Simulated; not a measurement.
# KCl, r2SCAN: a self-consistent calculation at fixed positions

Program: an electronic-structure code (development build), plane waves with its own PAW datasets. The cell is a known structure type with other elements put in, at an estimated volume, with no exact symmetry. It was generated, and needn't be a real material.

## Input

Lengths are in Å, energies in eV and positions fractional. Keys for the starting density, mixing and convergence are left out.

```yaml
crystal:
  lattice:
    - [-0.00559215, 3.13486876, 3.17355367]
    - [3.12843949, 0.0277382, 3.14022331]
    - [3.12114403, 3.09424395, 0.03503266]
  atoms:
    - { symbol: K, position: [0.933854, 0.042274, 0.008761] }
    - { symbol: Cl, position: [0.504689, 0.466177, 0.485919] }
kpoints:
  mp_grid: { grid: [5, 5, 5], shift: [0.0, 0.0, 0.0] }
magnetization:
  spin_polarized: false
scf:
  occupations: { method: methfessel_paxton, width: 0.1987 }
  lower_state_search: "off"
hamiltonian:
  pseudopotentials: { kind: paw }
  xc: r2scan
basis:
  ecutwfc: 500
```

## Result

- Free energy: -2630.3658 eV per cell, -1315.1829 eV per atom (its zero depends on the PAW datasets)
- Energy extrapolated to zero smearing: -2630.3658 eV per cell
- Valence electrons: 16
- k-points at the start of the run: 63
- Spin: not polarised

Electrons near each atom are the smooth valence density's integral over a sphere (radii in Å: K 1.40, Cl 1.28). The spheres may overlap, only waves up to 11 Å⁻¹ are summed, and the values aren't ionic charges.

| Atom | Electrons |
|---|---|
| K 1 | 7.85 |
| Cl 2 | 6.25 |

Long-wave Fourier components of the smooth valence density, as its integral over the cell times exp(-iG·r), in electrons:

| h k l | d, Å | Re | Im |
|---|---|---|---|
| 1 0 0 | 3.636 | 0.87 | 2.51 |
| 1 1 1 | 3.627 | 1.50 | -0.65 |
| 0 1 0 | 3.585 | 1.28 | -2.47 |
| 0 0 1 | 3.573 | 1.39 | -0.71 |
| 1 1 0 | 3.139 | 8.96 | 1.48 |
| 0 1 1 | 3.128 | 8.60 | -0.51 |
| 1 0 1 | 3.100 | 8.62 | 2.05 |
| 2 1 1 | 2.230 | 4.96 | 2.19 |
| 1 2 1 | 2.216 | 5.13 | 0.29 |
| 1 0 -1 | 2.215 | 5.00 | 1.36 |
| 1 -1 0 | 2.206 | 4.52 | 1.74 |
| 1 1 2 | 2.197 | 5.18 | 0.79 |
| 0 1 -1 | 2.182 | 5.14 | -0.49 |
| 2 1 0 | 1.902 | 1.17 | 1.26 |

This state isn't known to be the ground state.
